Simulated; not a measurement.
# Cu2Ag2Se2, r2SCAN: a self-consistent calculation at fixed positions

Program: an electronic-structure code (development build), plane waves with its own PAW datasets. The cell is strained, with displaced atoms. It was generated, and needn't be a real material.

## Input

Lengths are in Å, energies in eV and positions fractional. Keys for the starting density, mixing and convergence are left out.

```yaml
crystal:
  lattice:
    - [4.020085, 0.001569, 0.003704]
    - [0.001556, 4.010303, 0.020903]
    - [0.005693, 0.032407, 6.242825]
  atoms:
    - { symbol: Cu, position: [0.229508, 0.751594, 0.118623] }
    - { symbol: Cu, position: [0.752447, 0.27443, 0.900493] }
    - { symbol: Ag, position: [0.266646, 0.267076, 0.454339] }
    - { symbol: Ag, position: [0.744896, 0.739109, 0.584564] }
    - { symbol: Se, position: [0.224593, 0.223676, 0.868409] }
    - { symbol: Se, position: [0.734061, 0.763805, 0.149431] }
kpoints:
  mp_grid: { grid: [5, 5, 3], shift: [0.0, 0.0, 0.0] }
magnetization:
  spin_polarized: false
scf:
  occupations: { method: fermi_dirac }
  lower_state_search: "off"
hamiltonian:
  pseudopotentials: { kind: paw }
  xc: r2scan
basis:
  ecutwfc: 500
```

## Result

- Free energy: -39422.9443 eV per cell, -6570.4907 eV per atom (its zero depends on the PAW datasets)
- Energy extrapolated to zero smearing: -39422.9290 eV per cell
- Valence electrons: 108
- k-points at the start of the run: 38
- Spin: not polarised

Electrons near each atom are the smooth valence density's integral over a sphere (radii in Å: Cu 1.40, Ag 1.40, Se 1.40). The spheres may overlap, only waves up to 11 Å⁻¹ are summed, and the values aren't ionic charges.

| Atom | Electrons |
|---|---|
| Cu 1 | 19.51 |
| Cu 2 | 19.57 |
| Ag 3 | 17.96 |
| Ag 4 | 17.98 |
| Se 5 | 15.95 |
| Se 6 | 15.87 |

Long-wave Fourier components of the smooth valence density, as the integral over the cell of the density times exp(-iG·r), in electrons:

| h k l | d, Å | Re | Im |
|---|---|---|---|
| 0 0 1 | 6.243 | 14.5 | 1.15 |
| 1 0 0 | 4.020 | 1.05 | 0.32 |
| 0 1 0 | 4.010 | -1.76 | 0.38 |
| 0 1 1 | 3.390 | 28.8 | -1.61 |
| 1 0 1 | 3.383 | -8.07 | 2.88 |
| 1 0 -1 | 3.377 | 16.0 | 0.25 |
| 0 1 -1 | 3.358 | -24.0 | 0.26 |
| 0 0 2 | 3.121 | 18.7 | -4.53 |
| 1 1 0 | 2.840 | -16.2 | -2.91 |
| 1 -1 0 | 2.838 | 16.9 | -2.44 |
| 1 1 1 | 2.594 | 34.7 | -6.99 |
| 1 -1 -1 | 2.590 | -30.4 | -4.71 |
| 1 -1 1 | 2.578 | -27.2 | 1.68 |
| 1 1 -1 | 2.577 | 22.8 | -1.39 |

This state isn't known to be the ground state.
